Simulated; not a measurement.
# ZnP2K4, a composed functional: a self-consistent calculation at fixed positions

Program: an electronic-structure code (development build), plane waves with its own PAW datasets. The cell is strained, with displaced atoms. It was generated, and needn't be a real material.

## Input

Lengths are in Å, energies in eV and positions fractional. Keys for the starting density, mixing and convergence are left out.

```yaml
crystal:
  lattice:
    - [5.586622, -0.029339, -0.042286]
    - [-2.81872, 4.857424, 0.083293]
    - [-0.048016, -3.118263, 8.484775]
  atoms:
    - { symbol: Zn, position: [0.012251, 0.006035, 0.99056] }
    - { symbol: P, position: [0.122861, 0.185132, 0.254847] }
    - { symbol: P, position: [0.905489, 0.8171, 0.738766] }
    - { symbol: K, position: [0.416068, 0.78193, 0.15589] }
    - { symbol: K, position: [0.620992, 0.235026, 0.812603] }
    - { symbol: K, position: [0.201386, 0.402869, 0.624244] }
    - { symbol: K, position: [0.804768, 0.571286, 0.358769] }
kpoints:
  mp_grid: { grid: [3, 3, 1], shift: [0, 0, 0] }
magnetization:
  spin_polarized: false
scf:
  occupations: { method: gaussian, width: 0.2866 }
hamiltonian:
  pseudopotentials: { kind: paw }
  xc:
    exchange: pbe
    correlation: pbe
    exx: { coeff: 0.346, omega: 0.313 }
basis:
  ecutwfc: 420
```

## Result

The hybrid ran on the mesh above. Its free energy and density were then corrected to a 4×4×2 mesh, by adding the change that a PBE run showed between the two meshes.

- Free energy: -10990.2938 eV per cell, -1570.0420 eV per atom (its zero depends on the PAW datasets)
- Valence electrons: 58
- k-points at the start of the run: 5
- Spin: not polarised

Electrons near each atom are the smooth valence density's integral over a sphere (radii in Å: Zn 1.40, P 1.39, K 1.40). The spheres may overlap, only waves up to 11 Å⁻¹ are summed, and the values aren't ionic charges.

| Atom | Electrons |
|---|---|
| Zn 1 | 11.48 |
| P 2 | 4.43 |
| P 3 | 4.52 |
| K 4 | 7.84 |
| K 5 | 7.86 |
| K 6 | 7.85 |
| K 7 | 7.85 |

Long-wave Fourier components of the smooth valence density, as its integral over the cell times exp(-iG·r), in electrons:

| h k l | d, Å | Re | Im |
|---|---|---|---|
| 0 0 1 | 8.523 | 7.59 | 0.81 |
| 1 -1 0 | 4.797 | 9.87 | -0.60 |
| 0 1 -1 | 4.735 | 8.75 | 0.55 |
| 1 0 0 | 4.734 | 9.39 | -0.12 |
| 0 1 0 | 4.567 | 3.37 | -1.41 |
| 1 0 -1 | 4.508 | 3.82 | -1.35 |
| 1 -1 1 | 4.504 | 5.18 | 0.70 |
| 0 0 2 | 4.262 | -5.34 | -0.64 |
| 1 -1 -1 | 3.918 | 2.07 | 0.14 |
| 1 0 1 | 3.847 | 0.46 | 0.50 |
| 0 1 -2 | 3.813 | 2.98 | 1.21 |
| 0 1 1 | 3.562 | 26.2 | 2.13 |
| 1 0 -2 | 3.507 | 25.5 | -5.89 |
| 1 -1 2 | 3.478 | 26.4 | 2.48 |

This state isn't known to be the ground state.
